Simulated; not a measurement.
# TlCl, PBE: a self-consistent calculation at fixed positions

Program: an electronic-structure code (development build), plane waves with its own PAW datasets. The cell matches entry 1011364 of the Crystallography Open Database, at 1.014 times its volume per atom.

## Input

Lengths are in Å, energies in eV and positions fractional. Keys for the starting density, mixing and convergence are left out.

```yaml
crystal:
  lattice:
    - [3.848134, 0.0, 0.0]
    - [0.0, 3.848134, 0.0]
    - [0.0, 0.0, 3.848134]
  atoms:
    - { symbol: Tl, position: [0.0, 0.0, 0.0] }
    - { symbol: Cl, position: [0.5, 0.5, 0.5] }
kpoints:
  mp_grid: { grid: [5, 5, 5], shift: [0.5, 0.5, 0.5] }
magnetization:
  spin_polarized: false
scf:
  occupations: { method: gaussian, width: 0.1872 }
  lower_state_search: "off"
hamiltonian:
  pseudopotentials: { kind: paw }
  xc: pbe
basis:
  ecutwfc: 420
```

## Result

- Free energy: -12525.6032 eV per cell, -6262.8016 eV per atom (its zero depends on the PAW datasets)
- Energy extrapolated to zero smearing: -12525.6032 eV per cell
- Valence electrons: 20
- k-points at the start of the run: 10
- Spin: not polarised

Electrons near each atom are the smooth valence density's integral over a sphere (radii in Å: Tl 1.40, Cl 1.28). The spheres may overlap, only waves up to 11 Å⁻¹ are summed, and the values aren't ionic charges.

| Atom | Electrons |
|---|---|
| Tl 1 | 11.11 |
| Cl 2 | 6.16 |

Long-wave Fourier components of the smooth valence density, as its integral over the cell times exp(-iG·r), in electrons:

| h k l | d, Å | Re | Im |
|---|---|---|---|
| 0 0 1 | 3.848 | 3.87 | 0.00 |
| 0 1 0 | 3.848 | 3.87 | 0.00 |
| 1 0 0 | 3.848 | 3.87 | 0.00 |
| 0 1 1 | 2.721 | 9.22 | 0.00 |
| 0 1 -1 | 2.721 | 9.22 | 0.00 |
| 1 0 1 | 2.721 | 9.22 | 0.00 |
| 1 0 -1 | 2.721 | 9.22 | 0.00 |
| 1 1 0 | 2.721 | 9.22 | 0.00 |
| 1 -1 0 | 2.721 | 9.22 | 0.00 |
| 1 1 1 | 2.222 | 2.79 | 0.00 |
| 1 1 -1 | 2.222 | 2.79 | 0.00 |
| 1 -1 1 | 2.222 | 2.79 | 0.00 |
| 1 -1 -1 | 2.222 | 2.79 | 0.00 |
| 0 0 2 | 1.924 | 4.72 | 0.00 |

This state isn't known to be the ground state.
